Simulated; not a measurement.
# PtIn2Ba4Te4, r2SCAN: a self-consistent calculation at fixed positions

Program: an electronic-structure code (development build), plane waves with its own PAW datasets. The cell is a stack of two films. It was generated, and needn't be a real material.

## Input

Lengths are in Å, energies in eV and positions fractional. Keys for the starting density, mixing and convergence are left out.

```yaml
crystal:
  lattice:
    - [4.533756, 0.066563, -0.124797]
    - [-2.209233, 4.02846, 0.06063]
    - [-0.556049, -0.009096, 20.858627]
  atoms:
    - { symbol: Pt, position: [0.989163, 0.881618, 0.090954] }
    - { symbol: In, position: [0.385211, 0.592273, 0.123326] }
    - { symbol: In, position: [0.654966, 0.262826, 0.047573] }
    - { symbol: Ba, position: [0.575991, 0.149619, 0.230484] }
    - { symbol: Ba, position: [0.219465, 0.491248, 0.425673] }
    - { symbol: Ba, position: [0.918136, 0.754838, 0.633407] }
    - { symbol: Ba, position: [0.548892, 0.105324, 0.833048] }
    - { symbol: Te, position: [0.922137, 0.823808, 0.327811] }
    - { symbol: Te, position: [0.593908, 0.168737, 0.526058] }
    - { symbol: Te, position: [0.261453, 0.481512, 0.735628] }
    - { symbol: Te, position: [0.918385, 0.826299, 0.940482] }
kpoints:
  mp_grid: { grid: [5, 5, 1], shift: [0.0, 0.0, 0.5] }
magnetization:
  spin_polarized: false
scf:
  occupations: { method: fermi_dirac, width: 0.0323 }
  lower_state_search: "off"
hamiltonian:
  pseudopotentials: { kind: paw }
  xc: r2scan
basis:
  ecutwfc: 500
```

## Result

- Free energy: -75612.2855 eV per cell, -6873.8441 eV per atom (its zero depends on the PAW datasets)
- Energy extrapolated to zero smearing: -75612.2793 eV per cell
- Valence electrons: 148
- k-points at the start of the run: 13
- Spin: not polarised

Electrons near each atom are the smooth valence density's integral over a sphere (radii in Å: Pt 1.40, In 1.40, Ba 1.40, Te 1.40). The spheres may overlap, only waves up to 11 Å⁻¹ are summed, and the values aren't ionic charges.

| Atom | Electrons |
|---|---|
| Pt 1 | 17.05 |
| In 2 | 11.64 |
| In 3 | 11.41 |
| Ba 4 | 7.39 |
| Ba 5 | 7.40 |
| Ba 6 | 7.37 |
| Ba 7 | 7.38 |
| Te 8 | 14.31 |
| Te 9 | 14.26 |
| Te 10 | 14.31 |
| Te 11 | 14.11 |

Long-wave Fourier components of the smooth valence density, as its integral over the cell times exp(-iG·r), in electrons:

| h k l | d, Å | Re | Im |
|---|---|---|---|
| 0 0 1 | 20.835 | 17.5 | -10.6 |
| 0 0 2 | 10.418 | 10.9 | -15.7 |
| 0 0 3 | 6.945 | 2.91 | -22.0 |
| 0 0 4 | 5.209 | -3.57 | -19.0 |
| 0 0 5 | 4.167 | -32.2 | 15.9 |
| 0 1 0 | 4.061 | 8.31 | 11.9 |
| 1 0 0 | 4.004 | 7.14 | 9.87 |
| 0 1 1 | 3.986 | 15.9 | 2.04 |
| 0 1 -1 | 3.985 | -2.01 | 22.2 |
| 1 0 -1 | 3.967 | 0.05 | 10.5 |
| 1 -1 0 | 3.907 | 9.32 | -15.4 |
| 1 0 1 | 3.898 | 17.2 | -0.70 |
| 1 -1 -1 | 3.873 | 23.4 | -0.43 |
| 1 -1 1 | 3.808 | 4.68 | -14.2 |

This state isn't known to be the ground state.
